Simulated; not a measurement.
# YRu2Ge2, a composed functional: a self-consistent calculation at fixed positions

Program: an electronic-structure code (development build), plane waves with its own PAW datasets. The cell is a known structure type with other elements put in, then strained and with its atoms displaced. It was generated, and needn't be a real material.

## Input

Lengths are in Å, energies in eV and positions fractional. Keys for the starting density, mixing and convergence are left out.

```yaml
crystal:
  lattice:
    - [-0.021571, 3.97387, 0.075288]
    - [3.863247, -0.021571, 0.054788]
    - [1.853841, 1.884084, -5.044973]
  atoms:
    - { symbol: "Y", position: [0.024704, 0.050717, 0.996752] }
    - { symbol: Ru, position: [0.681541, 0.248286, 0.536308] }
    - { symbol: Ru, position: [0.302267, 0.760795, 0.469152] }
    - { symbol: Ge, position: [0.336166, 0.398277, 0.226212] }
    - { symbol: Ge, position: [0.704102, 0.592476, 0.761354] }
kpoints:
  mp_grid: { grid: [5, 5, 4], shift: [0.0, 0.5, 0.0] }
magnetization:
  spin_polarized: false
scf:
  occupations: { method: fermi_dirac }
  lower_state_search: "off"
hamiltonian:
  pseudopotentials: { kind: paw }
  xc: { exchange: r2scan, correlation: pbesol }
basis:
  ecutwfc: 500
```

## Result

- Free energy: -24280.5950 eV per cell, -4856.1190 eV per atom (its zero depends on the PAW datasets)
- Energy extrapolated to zero smearing: -24280.5396 eV per cell
- Valence electrons: 71
- k-points at the start of the run: 51
- Spin: not polarised

Electrons near each atom are the smooth valence density's integral over a sphere (radii in Å: Y 1.40, Ru 1.40, Ge 1.40). The spheres may overlap, only waves up to 11 Å⁻¹ are summed, and the values aren't ionic charges.

| Atom | Electrons |
|---|---|
| Y 1 | 9.05 |
| Ru 2 | 15.73 |
| Ru 3 | 15.68 |
| Ge 4 | 13.82 |
| Ge 5 | 13.99 |

Long-wave Fourier components of the smooth valence density, as its integral over the cell times exp(-iG·r), in electrons:

| h k l | d, Å | Re | Im |
|---|---|---|---|
| 0 0 1 | 5.106 | -15.3 | 0.73 |
| 1 0 0 | 3.749 | -10.7 | -0.38 |
| 1 0 1 | 3.656 | -10.3 | 1.03 |
| 0 1 0 | 3.646 | -10.6 | -2.59 |
| 0 1 1 | 3.580 | -4.08 | -3.01 |
| 1 -1 0 | 2.785 | 3.40 | -3.07 |
| 1 1 1 | 2.753 | 4.27 | -3.20 |
| 1 0 -1 | 2.633 | 29.3 | -2.69 |
| 0 1 -1 | 2.589 | 8.39 | -1.49 |
| 0 0 2 | 2.553 | 1.91 | -1.70 |
| 1 0 2 | 2.538 | 8.26 | -0.62 |
| 0 1 2 | 2.519 | 9.54 | 0.52 |
| 1 1 0 | 2.470 | 14.7 | -1.20 |
| 1 -1 -1 | 2.451 | 10.1 | 3.28 |

This state isn't known to be the ground state.
